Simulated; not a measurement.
# Sr2Ni2O4, PBE: a self-consistent calculation at fixed positions

Program: an electronic-structure code (development build), plane waves with its own PAW datasets. The cell is strained, with displaced atoms. It was generated, and needn't be a real material.

## Input

Lengths are in Å, energies in eV and positions fractional. Keys for the starting density, mixing and convergence are left out.

```yaml
crystal:
  lattice:
    - [3.556937, -0.013655, -0.005384]
    - [1.809665, -8.291039, -0.031112]
    - [0.005886, -0.013601, -3.828129]
  atoms:
    - { symbol: Sr, position: [0.331655, 0.324689, 0.764366] }
    - { symbol: Sr, position: [0.694526, 0.669234, 0.279906] }
    - { symbol: Ni, position: [0.075616, 0.878105, 0.697922] }
    - { symbol: Ni, position: [0.983382, 0.122732, 0.253891] }
    - { symbol: O, position: [0.923962, 0.107708, 0.770265] }
    - { symbol: O, position: [0.032619, 0.893139, 0.21072] }
    - { symbol: O, position: [0.156377, 0.661422, 0.745716] }
    - { symbol: O, position: [0.825967, 0.35243, 0.205416] }
kpoints:
  mp_grid: { grid: [5, 2, 5], shift: [0.5, 0.0, 0.5] }
magnetization:
  spin_polarized: false
scf:
  occupations: { method: fermi_dirac }
  lower_state_search: "off"
hamiltonian:
  pseudopotentials: { kind: paw }
  xc: pbe
basis:
  ecutwfc: 420
```

## Result

- Free energy: -21041.2331 eV per cell, -2630.1541 eV per atom (its zero depends on the PAW datasets)
- Energy extrapolated to zero smearing: -21041.1570 eV per cell
- Valence electrons: 80
- k-points at the start of the run: 26
- Spin: not polarised

Electrons near each atom are the smooth valence density's integral over a sphere (radii in Å: Sr 1.40, Ni 1.38, O 0.95). The spheres may overlap, only waves up to 11 Å⁻¹ are summed, and the values aren't ionic charges.

| Atom | Electrons |
|---|---|
| Sr 1 | 8.16 |
| Sr 2 | 8.15 |
| Ni 3 | 18.43 |
| Ni 4 | 18.21 |
| O 5 | 5.69 |
| O 6 | 5.68 |
| O 7 | 5.68 |
| O 8 | 5.65 |

Long-wave Fourier components of the smooth valence density, as its integral over the cell times exp(-iG·r), in electrons:

| h k l | d, Å | Re | Im |
|---|---|---|---|
| 0 1 0 | 8.284 | 19.0 | 0.03 |
| 0 2 0 | 4.142 | -7.68 | 0.04 |
| 0 0 1 | 3.828 | -2.58 | -0.41 |
| 0 1 1 | 3.484 | -14.6 | -5.22 |
| 1 1 0 | 3.483 | 31.6 | -3.08 |
| 1 0 0 | 3.472 | 36.4 | -3.15 |
| 0 1 -1 | 3.466 | 9.31 | -5.12 |
| 1 2 0 | 3.001 | 13.3 | -1.12 |
| 1 -1 0 | 2.980 | 17.7 | -3.55 |
| 0 2 1 | 2.821 | -16.4 | -2.14 |
| 0 2 -1 | 2.802 | 16.5 | -0.19 |
| 0 3 0 | 2.761 | -4.42 | -0.45 |
| 1 1 1 | 2.582 | -23.8 | 1.36 |
| 1 0 1 | 2.574 | 15.7 | -0.33 |

This state isn't known to be the ground state.
